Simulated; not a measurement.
# Gd2Mn2Si2, r2SCAN: a self-consistent calculation at fixed positions

Program: an electronic-structure code (development build), plane waves with its own PAW datasets. The cell is strained, with displaced atoms. It was generated, and needn't be a real material.

## Input

Lengths are in Å, energies in eV and positions fractional. Keys for the starting density, mixing and convergence are left out.

```yaml
crystal:
  lattice:
    - [4.152821, -0.030418, -0.025707]
    - [-0.030418, 4.118736, -0.020157]
    - [-0.045832, -0.035937, 7.391488]
  atoms:
    - { symbol: Gd, position: [0.285447, 0.264005, 0.680257] }
    - { symbol: Gd, position: [0.682585, 0.714136, 0.357417] }
    - { symbol: Mn, position: [0.711826, 0.280594, 0.995377] }
    - { symbol: Mn, position: [0.258358, 0.76097, 0.993221] }
    - { symbol: Si, position: [0.294557, 0.252423, 0.222694] }
    - { symbol: Si, position: [0.764447, 0.780969, 0.792181] }
kpoints:
  mp_grid: { grid: [4, 5, 3], shift: [0.5, 0.5, 0.0] }
magnetization:
  spin_polarized: false
scf:
  occupations: { method: fermi_dirac }
  lower_state_search: standard
hamiltonian:
  pseudopotentials: { kind: paw }
  xc: r2scan
basis:
  ecutwfc: 500
```

## Result

- Free energy: -27762.1837 eV per cell, -4627.0306 eV per atom (its zero depends on the PAW datasets)
- Energy extrapolated to zero smearing: -27761.9460 eV per cell
- Valence electrons: 74
- k-points at the start of the run: 30
- Spin: not polarised

Electrons near each atom are the smooth valence density's integral over a sphere (radii in Å: Gd 1.40, Mn 1.40, Si 1.40). The spheres may overlap, only waves up to 11 Å⁻¹ are summed, and the values aren't ionic charges.

| Atom | Electrons |
|---|---|
| Gd 1 | 15.87 |
| Gd 2 | 15.87 |
| Mn 3 | 14.41 |
| Mn 4 | 14.36 |
| Si 5 | 3.37 |
| Si 6 | 3.43 |

Long-wave Fourier components of the smooth valence density, as the integral over the cell of the density times exp(-iG·r), in electrons:

| h k l | d, Å | Re | Im |
|---|---|---|---|
| 0 0 1 | 7.391 | 12.6 | 2.97 |
| 1 0 0 | 4.152 | -12.4 | -1.10 |
| 0 1 0 | 4.118 | -5.20 | -0.14 |
| 0 0 2 | 3.695 | 9.26 | 4.57 |
| 1 0 -1 | 3.639 | -15.4 | -4.08 |
| 0 1 -1 | 3.613 | -15.9 | -3.43 |
| 1 0 1 | 3.601 | 17.0 | -0.03 |
| 0 1 1 | 3.582 | 17.4 | -0.43 |
| 1 -1 0 | 2.946 | 2.91 | -4.04 |
| 1 1 0 | 2.903 | 0.50 | -3.15 |
| 1 0 -2 | 2.778 | 16.0 | 6.32 |
| 0 1 -2 | 2.764 | 17.4 | 5.82 |
| 1 0 2 | 2.744 | -16.7 | 1.59 |
| 1 -1 -1 | 2.738 | -30.9 | -5.54 |

This state isn't known to be the ground state. Spin polarisation was switched off, and a magnetic state may lie much lower.
